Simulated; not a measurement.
# PdCoO2, a composed functional: a self-consistent calculation at fixed positions

Program: an electronic-structure code (development build), plane waves with its own PAW datasets. The cell is strained, with displaced atoms. It was generated, and needn't be a real material.

## Input

Lengths are in Å, energies in eV and positions fractional. Keys for the starting density, mixing and convergence are left out.

```yaml
crystal:
  lattice:
    - [1.436111, 2.529836, -0.013269]
    - [-1.457763, 2.542337, -0.013662]
    - [0.00804, -1.723297, 5.971456]
  atoms:
    - { symbol: Pd, position: [0.916163, 0.054573, 0.954633], spin: 1.0 }
    - { symbol: Co, position: [0.494064, 0.576684, 0.486447], spin: -3.0 }
    - { symbol: O, position: [0.141586, 0.188583, 0.328542] }
    - { symbol: O, position: [0.993903, 0.871063, 0.631998] }
kpoints:
  mp_grid: { grid: [4, 4, 2], shift: [0, 0, 0] }
magnetization:
  spin_polarized: true
scf:
  occupations: { method: fermi_dirac }
hamiltonian:
  pseudopotentials: { kind: paw }
  xc:
    exchange: pbe
    correlation: pbe
    exx: { coeff: 0.185, omega: 0.227 }
basis:
  ecutwfc: 420
```

## Result

The hybrid ran on the mesh above. Its free energy and density were then corrected to a 7×7×3 mesh, by adding the change that a PBE run showed between the two meshes.

- Free energy: -13230.9805 eV per cell, -3307.7451 eV per atom (its zero depends on the PAW datasets)
- Valence electrons: 47
- k-points at the start of the run: 20
- Spin: collinear
- Total spin moment of the cell: about -0.1 μB

Electrons near each atom are the smooth valence density's integral over a sphere (radii in Å: Pd 1.40, Co 1.39, O 0.95). The spheres may overlap, only waves up to 11 Å⁻¹ are summed, and the values aren't ionic charges. The spin moments are the program's own, from other spheres that don't overlap.

| Atom | Electrons | Spin moment, μB |
|---|---|---|
| Pd 1 | 17.21 | -0.09 |
| Co 2 | 18.24 | -0.02 |
| O 3 | 5.70 | 0.01 |
| O 4 | 5.89 | -0.01 |

Long-wave Fourier components of the smooth valence density, as its integral over the cell times exp(-iG·r), in electrons:

| h k l | d, Å | Re | Im |
|---|---|---|---|
| 0 0 1 | 5.962 | -6.52 | 2.33 |
| 0 0 2 | 2.981 | 19.2 | 7.70 |
| 1 1 -1 | 2.515 | 4.32 | 0.80 |
| 0 1 0 | 2.496 | 3.35 | 1.16 |
| 1 0 0 | 2.478 | 3.42 | 1.60 |
| 1 1 0 | 2.433 | 20.0 | -3.51 |
| 0 1 -1 | 2.432 | 19.6 | -12.4 |
| 1 0 -1 | 2.415 | 19.2 | 2.28 |
| 1 1 -2 | 2.216 | 12.1 | -4.17 |
| 0 1 1 | 2.192 | 11.2 | -4.04 |
| 1 0 1 | 2.180 | 10.2 | 9.10 |
| 0 1 -2 | 2.067 | -8.58 | 2.36 |
| 1 1 1 | 2.058 | -7.07 | 9.52 |
| 1 0 -2 | 2.057 | -5.34 | 3.76 |

This state isn't known to be the ground state.
